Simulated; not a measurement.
# SnH6K2O6, a composed functional: a self-consistent calculation at fixed positions

Program: an electronic-structure code (development build), plane waves with its own PAW datasets. The cell is strained, with displaced atoms. It was generated, and needn't be a real material.

## Input

Lengths are in Å, energies in eV and positions fractional. Keys for the starting density, mixing and convergence are left out.

```yaml
crystal:
  lattice:
    - [3.257662, 1.920806, 4.235766]
    - [-3.218192, 1.941043, 4.196595]
    - [0.037261, -3.735275, 4.160217]
  atoms:
    - { symbol: Sn, position: [0.999447, 0.002023, 0.012017] }
    - { symbol: H, position: [0.23658, 0.354967, 0.800892] }
    - { symbol: H, position: [0.809702, 0.242722, 0.351778] }
    - { symbol: H, position: [0.358707, 0.798663, 0.236435] }
    - { symbol: H, position: [0.763685, 0.647514, 0.194064] }
    - { symbol: H, position: [0.202743, 0.767847, 0.630407] }
    - { symbol: H, position: [0.643268, 0.203142, 0.762565] }
    - { symbol: K, position: [0.280768, 0.30189, 0.284322] }
    - { symbol: K, position: [0.702724, 0.717432, 0.718482] }
    - { symbol: O, position: [0.29596, 0.1753, 0.787068] }
    - { symbol: O, position: [0.795984, 0.290264, 0.172466] }
    - { symbol: O, position: [0.171321, 0.804433, 0.28962] }
    - { symbol: O, position: [0.68882, 0.826022, 0.209452] }
    - { symbol: O, position: [0.208025, 0.701767, 0.816493] }
    - { symbol: O, position: [0.819117, 0.207998, 0.689151] }
kpoints:
  mp_grid: { grid: [4, 4, 4], shift: [0.0, 0.0, 0.5] }
magnetization:
  spin_polarized: false
scf:
  occupations: { method: fermi_dirac }
  lower_state_search: "off"
hamiltonian:
  pseudopotentials: { kind: paw }
  xc: { exchange: b88, correlation: pbe }
basis:
  ecutwfc: 420
```

## Result

- Free energy: -12640.4626 eV per cell, -842.6975 eV per atom (its zero depends on the PAW datasets)
- Energy extrapolated to zero smearing: -12640.4626 eV per cell
- Valence electrons: 74
- k-points at the start of the run: 32
- Spin: not polarised

Electrons near each atom are the smooth valence density's integral over a sphere (radii in Å: Sn 1.40, H 0.66, K 1.40, O 0.95). The spheres may overlap, only waves up to 11 Å⁻¹ are summed, and the values aren't ionic charges.

| Atom | Electrons |
|---|---|
| Sn 1 | 12.91 |
| H 2 | 1.06 |
| H 3 | 1.05 |
| H 4 | 0.99 |
| H 5 | 1.07 |
| H 6 | 1.00 |
| H 7 | 1.11 |
| K 8 | 7.87 |
| K 9 | 7.87 |
| O 10 | 5.87 |
| O 11 | 5.92 |
| O 12 | 5.90 |
| O 13 | 5.85 |
| O 14 | 5.84 |
| O 15 | 5.86 |

Long-wave Fourier components of the smooth valence density, as its integral over the cell times exp(-iG·r), in electrons:

| h k l | d, Å | Re | Im |
|---|---|---|---|
| 1 0 0 | 5.161 | 11.7 | -0.20 |
| 0 1 0 | 5.144 | 12.4 | -0.16 |
| 0 0 1 | 5.128 | 11.9 | -0.78 |
| 1 1 0 | 4.253 | 8.73 | -0.53 |
| 1 0 1 | 4.201 | 8.19 | -1.46 |
| 1 1 1 | 4.197 | 11.4 | -1.17 |
| 0 1 1 | 4.145 | 8.04 | -0.41 |
| 0 1 -1 | 3.272 | 8.58 | 0.99 |
| 1 0 -1 | 3.253 | 8.34 | 1.15 |
| 1 -1 0 | 3.238 | 8.31 | 1.59 |
| 1 1 -1 | 2.776 | 5.49 | 0.56 |
| 2 1 1 | 2.769 | 4.42 | -1.72 |
| 1 -1 1 | 2.751 | 6.47 | -0.60 |
| 1 2 1 | 2.747 | 3.92 | -1.95 |

This state isn't known to be the ground state.
